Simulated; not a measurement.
# Mo2Ru6, LDA with spin-orbit coupling: a self-consistent calculation at fixed positions

Program: an electronic-structure code (development build), plane waves with its own PAW datasets. The cell is a known structure type with other elements put in, at an estimated volume. It was generated, and needn't be a real material.

## Input

Lengths are in Å, energies in eV and positions fractional. Keys for the starting density, mixing and convergence are left out.

```yaml
crystal:
  lattice:
    - [2.77432925, 4.80527426, 0.0]
    - [-2.77432925, 4.80527426, 0.0]
    - [0.0, 0.0, 4.42387504]
  atoms:
    - { symbol: Mo, position: [0.3333, 0.3334, 0.25], spin: 2, spin_axis: [0.0, 0.0, 1.0] }
    - { symbol: Mo, position: [0.6666, 0.6667, 0.75], spin: 2, spin_axis: [0.0, 0.0, 1.0] }
    - { symbol: Ru, position: [0.833, 0.833, 0.25], spin: 2, spin_axis: [0.0, 0.0, 1.0] }
    - { symbol: Ru, position: [0.167, 0.666, 0.75], spin: 2, spin_axis: [0.0, 0.0, 1.0] }
    - { symbol: Ru, position: [0.334, 0.833, 0.25], spin: 2, spin_axis: [0.0, 0.0, 1.0] }
    - { symbol: Ru, position: [0.167, 0.167, 0.75], spin: 2, spin_axis: [0.0, 0.0, 1.0] }
    - { symbol: Ru, position: [0.833, 0.334, 0.25], spin: 2, spin_axis: [0.0, 0.0, 1.0] }
    - { symbol: Ru, position: [0.666, 0.167, 0.75], spin: 2, spin_axis: [0.0, 0.0, 1.0] }
kpoints:
  mp_grid: { grid: [4, 4, 4], shift: [0.0, 0.0, 0.0] }
magnetization:
  noncollinear: true
  spin_orbit: true
scf:
  occupations: { method: fermi_dirac }
hamiltonian:
  pseudopotentials: { kind: paw_fr }
  xc: lda
basis:
  ecutwfc: 420
```

## Result

- Free energy: -44246.6231 eV per cell, -5530.8279 eV per atom (its zero depends on the PAW datasets)
- Energy extrapolated to zero smearing: -44246.4728 eV per cell
- Valence electrons: 124
- k-points at the start of the run: 30
- Spin: spinor wavefunctions, with every site's spin moment under 0.01 μB

Electrons near each atom are the smooth valence density's integral over a sphere (radii in Å: Mo 1.40, Ru 1.40). The spheres may overlap, only waves up to 11 Å⁻¹ are summed, and the values aren't ionic charges.

| Atom | Electrons |
|---|---|
| Mo 1 | 12.76 |
| Mo 2 | 12.76 |
| Ru 3 | 15.28 |
| Ru 4 | 15.29 |
| Ru 5 | 15.29 |
| Ru 6 | 15.28 |
| Ru 7 | 15.28 |
| Ru 8 | 15.28 |

Long-wave Fourier components of the smooth valence density, as its integral over the cell times exp(-iG·r), in electrons:

| h k l | d, Å | Re | Im |
|---|---|---|---|
| 0 1 0 | 4.805 | 1.89 | 0.00 |
| 1 0 0 | 4.805 | 1.89 | 0.00 |
| 1 1 0 | 4.805 | 1.89 | 0.00 |
| 0 1 1 | 3.255 | 3.57 | 0.00 |
| 0 1 -1 | 3.255 | -3.57 | 0.00 |
| 1 0 1 | 3.255 | 3.57 | 0.00 |
| 1 0 -1 | 3.255 | -3.57 | 0.00 |
| 1 1 1 | 3.255 | -3.57 | 0.00 |
| 1 1 -1 | 3.255 | 3.57 | 0.00 |
| 1 -1 0 | 2.774 | -3.71 | 0.01 |
| 1 2 0 | 2.774 | -3.71 | 0.00 |
| 2 1 0 | 2.774 | -3.71 | 0.00 |
| 0 2 0 | 2.403 | -28.3 | 0.00 |
| 2 0 0 | 2.403 | -28.3 | 0.00 |

This state isn't known to be the ground state.
